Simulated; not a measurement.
# NbO3H3, PBE0: a self-consistent calculation at fixed positions

Program: an electronic-structure code (development build), plane waves with its own PAW datasets. The system is an isolated atom, molecule or cluster in a periodic box.

## Input

Lengths are in Å, energies in eV and positions fractional. Keys for the starting density, mixing and convergence are left out.

```yaml
crystal:
  lattice:
    - [13.240099, 0.0, 0.0]
    - [0.0, 13.240099, 0.0]
    - [0.0, 0.0, 13.240099]
  atoms:
    - { symbol: Nb, position: [0.5, 0.5, 0.5], spin: 1 }
    - { symbol: O, position: [0.670240613, 0.5, 0.5] }
    - { symbol: H, position: [0.701207149, 0.5, 0.566464761] }
    - { symbol: O, position: [0.414879694, 0.647432695, 0.5] }
    - { symbol: H, position: [0.399396426, 0.674250502, 0.566464761] }
    - { symbol: O, position: [0.414879694, 0.352567305, 0.5] }
    - { symbol: H, position: [0.399396426, 0.325749498, 0.566464761] }
kpoints:
  mp_grid: { grid: [1, 1, 1], shift: [0, 0, 0] }
magnetization:
  spin_polarized: true
scf:
  occupations: { method: fermi_dirac, width: 0.046 }
hamiltonian:
  pseudopotentials: { kind: paw }
  xc: pbe0
basis:
  ecutwfc: 420
```

## Result

- Free energy: -6300.1819 eV per cell, -900.0260 eV per atom (its zero depends on the PAW datasets)
- Energy extrapolated to zero smearing: -6300.1819 eV per cell
- Valence electrons: 34
- k-points at the start of the run: 1
- Spin: collinear
- Total spin moment of the cell: about 2.0 μB

Electrons near each atom are the smooth valence density's integral over a sphere (radii in Å: Nb 1.40, O 0.95, H 0.66). The spheres may overlap, only waves up to 11 Å⁻¹ are summed, and the values aren't ionic charges. The spin moments are the program's own, from other spheres that don't overlap.

| Atom | Electrons | Spin moment, μB |
|---|---|---|
| Nb 1 | 10.75 | 1.12 |
| O 2 | 5.75 | -0.01 |
| H 3 | 1.04 | 0.00 |
| O 4 | 5.75 | -0.01 |
| H 5 | 1.04 | 0.00 |
| O 6 | 5.75 | -0.02 |
| H 7 | 1.04 | 0.00 |

Long-wave Fourier components of the smooth valence density, as its integral over the cell times exp(-iG·r), in electrons:

| h k l | d, Å | Re | Im |
|---|---|---|---|
| 0 0 1 | 13.240 | -33.0 | 0.89 |
| 0 1 0 | 13.240 | -27.2 | 0.01 |
| 1 0 0 | 13.240 | -27.2 | -1.06 |
| 0 1 1 | 9.362 | 26.4 | -0.61 |
| 0 1 -1 | 9.362 | 26.4 | 0.59 |
| 1 0 1 | 9.362 | 26.4 | 0.43 |
| 1 0 -1 | 9.362 | 26.3 | 1.63 |
| 1 1 0 | 9.362 | 21.5 | -1.96 |
| 1 -1 0 | 9.362 | 21.5 | -1.94 |
| 1 1 1 | 7.644 | -20.8 | 2.26 |
| 1 1 -1 | 7.644 | -21.0 | 1.53 |
| 1 -1 1 | 7.644 | -20.8 | 2.25 |
| 1 -1 -1 | 7.644 | -20.9 | 1.51 |
| 0 0 2 | 6.620 | 30.1 | -1.53 |

This state isn't known to be the ground state.
